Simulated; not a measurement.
# CoSb, r2SCAN +U: a self-consistent calculation at fixed positions

Program: an electronic-structure code (development build), plane waves with its own PAW datasets. The cell is a known structure type with other elements put in, at an estimated volume. It was generated, and needn't be a real material.

## Input

Lengths are in Å, energies in eV and positions fractional. Keys for the starting density, mixing and convergence are left out.

```yaml
crystal:
  lattice:
    - [0.0, 2.78364476, 2.78364476]
    - [2.78364476, 0.0, 2.78364476]
    - [2.78364476, 2.78364476, 0.0]
  atoms:
    - { symbol: Co, position: [0.0, 0.0, 0.0], spin: 4.0 }
    - { symbol: Sb, position: [0.5, 0.5, 0.5] }
kpoints:
  mp_grid: { grid: [6, 6, 6], shift: [0.0, 0.0, 0.0] }
magnetization:
  spin_polarized: true
scf:
  occupations: { method: fermi_dirac, width: 0.0401 }
hamiltonian:
  pseudopotentials: { kind: paw }
  xc: r2scan
  hubbard:
    projectors: all-electron-ortho-atomic
    sites: [{ species: Co, l: d, u_eff: 5.77 }]
basis:
  ecutwfc: 500
```

## Result

- Free energy: -11628.2819 eV per cell, -5814.1409 eV per atom (its zero depends on the PAW datasets)
- Energy extrapolated to zero smearing: -11628.2798 eV per cell
- Valence electrons: 32
- k-points at the start of the run: 112 (the crystal's symmetry wasn't imposed)
- Spin: collinear
- Total spin moment of the cell: about 1.9 μB

Electrons near each atom are the smooth valence density's integral over a sphere (radii in Å: Co 1.39, Sb 1.40). The spheres may overlap, only waves up to 11 Å⁻¹ are summed, and the values aren't ionic charges. The spin moments are the program's own, from other spheres that don't overlap.

| Atom | Electrons | Spin moment, μB |
|---|---|---|
| Co 1 | 16.23 | 1.98 |
| Sb 2 | 13.05 | -0.07 |

Eigenvalues of the Hubbard occupation matrices (spin up; spin down):

- Co 1 3d: 0.94 0.94 0.99 0.99 0.99; 0.01 0.03 0.89 0.93 0.98

Long-wave Fourier components of the smooth valence density, as the integral over the cell of the density times exp(-iG·r), in electrons:

| h k l | d, Å | Re | Im |
|---|---|---|---|
| 0 0 1 | 3.214 | 3.66 | 0.00 |
| 0 1 0 | 3.214 | 3.65 | 0.00 |
| 1 0 0 | 3.214 | 3.65 | 0.00 |
| 1 1 1 | 3.214 | 3.66 | 0.00 |
| 0 1 1 | 2.784 | 20.4 | 0.00 |
| 1 0 1 | 2.784 | 20.4 | 0.00 |
| 1 1 0 | 2.784 | 20.4 | 0.00 |
| 0 1 -1 | 1.968 | 15.2 | 0.00 |
| 1 0 -1 | 1.968 | 15.2 | 0.00 |
| 1 1 2 | 1.968 | 15.3 | 0.00 |
| 1 2 1 | 1.968 | 15.2 | 0.00 |
| 1 -1 0 | 1.968 | 15.2 | 0.00 |
| 2 1 1 | 1.968 | 15.2 | 0.00 |
| 0 1 2 | 1.679 | 3.55 | 0.00 |

This state isn't known to be the ground state.
